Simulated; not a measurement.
# Ca4Se4Ti2, a composed functional: a self-consistent calculation at fixed positions

Program: an electronic-structure code (development build), plane waves with its own PAW datasets. The cell is a known structure type with other elements put in, at an estimated volume. It was generated, and needn't be a real material.

## Input

Lengths are in Å, energies in eV and positions fractional. Keys for the starting density, mixing and convergence are left out.

```yaml
crystal:
  lattice:
    - [0.0, 0.0, 6.182761]
    - [6.879762, 0.0, 0.0]
    - [3.439881, 6.33301, -3.091381]
  atoms:
    - { symbol: Ca, position: [0.14639, 0.19291, 0.29278] }
    - { symbol: Ca, position: [0.85361, 0.80709, 0.70722] }
    - { symbol: Ca, position: [0.35361, 0.48569, 0.70722] }
    - { symbol: Ca, position: [0.64639, 0.51431, 0.29278] }
    - { symbol: Se, position: [0.89408, 0.30419, 0.78816] }
    - { symbol: Se, position: [0.10592, 0.69581, 0.21184] }
    - { symbol: Se, position: [0.60592, 0.09235, 0.21184] }
    - { symbol: Se, position: [0.39408, 0.90765, 0.78816] }
    - { symbol: Ti, position: [0.25, 0.0, 0.0] }
    - { symbol: Ti, position: [0.75, 0.0, 0.0] }
kpoints:
  mp_grid: { grid: [2, 2, 2], shift: [0, 0, 0] }
magnetization:
  spin_polarized: false
scf:
  occupations: { method: gaussian, width: 0.2663 }
hamiltonian:
  pseudopotentials: { kind: paw }
  xc: { preset: r2scan0, exx: 0.363 }
basis:
  ecutwfc: 500
```

## Result

The hybrid ran on the mesh above. Its free energy and density were then corrected to a 3×3×3 mesh, by adding the change that an r2SCAN run showed between the two meshes.

- Free energy: -34208.3271 eV per cell, -3420.8327 eV per atom (its zero depends on the PAW datasets)
- Valence electrons: 128
- k-points at the start of the run: 5
- Spin: not polarised

Electrons near each atom are the smooth valence density's integral over a sphere (radii in Å: Ca 1.40, Se 1.40, Ti 1.40). The spheres may overlap, only waves up to 11 Å⁻¹ are summed, and the values aren't ionic charges.

| Atom | Electrons |
|---|---|
| Ca 1 | 8.32 |
| Ca 2 | 8.32 |
| Ca 3 | 8.32 |
| Ca 4 | 8.32 |
| Se 5 | 15.20 |
| Se 6 | 15.20 |
| Se 7 | 15.20 |
| Se 8 | 15.20 |
| Ti 9 | 11.12 |
| Ti 10 | 11.12 |

Long-wave Fourier components of the smooth valence density, as its integral over the cell times exp(-iG·r), in electrons:

| h k l | d, Å | Re | Im |
|---|---|---|---|
| 0 0 1 | 6.333 | 26.3 | 0.00 |
| 0 1 0 | 6.045 | 24.8 | 0.00 |
| 0 1 1 | 6.045 | 24.8 | 0.00 |
| 1 1 1 | 3.721 | 24.2 | 0.00 |
| 1 1 -1 | 3.721 | -24.2 | 0.00 |
| 1 -1 0 | 3.721 | -24.2 | 0.00 |
| 1 -1 -2 | 3.721 | 24.2 | 0.00 |
| 0 1 2 | 3.598 | 22.6 | 0.00 |
| 0 1 -1 | 3.598 | 22.6 | 0.00 |
| 0 2 1 | 3.440 | -32.3 | 0.00 |
| 0 0 2 | 3.167 | -45.0 | 0.00 |
| 2 0 -1 | 3.091 | 52.8 | 0.00 |
| 0 2 0 | 3.023 | 9.05 | 0.00 |
| 0 2 2 | 3.023 | 9.05 | 0.00 |

This state isn't known to be the ground state.
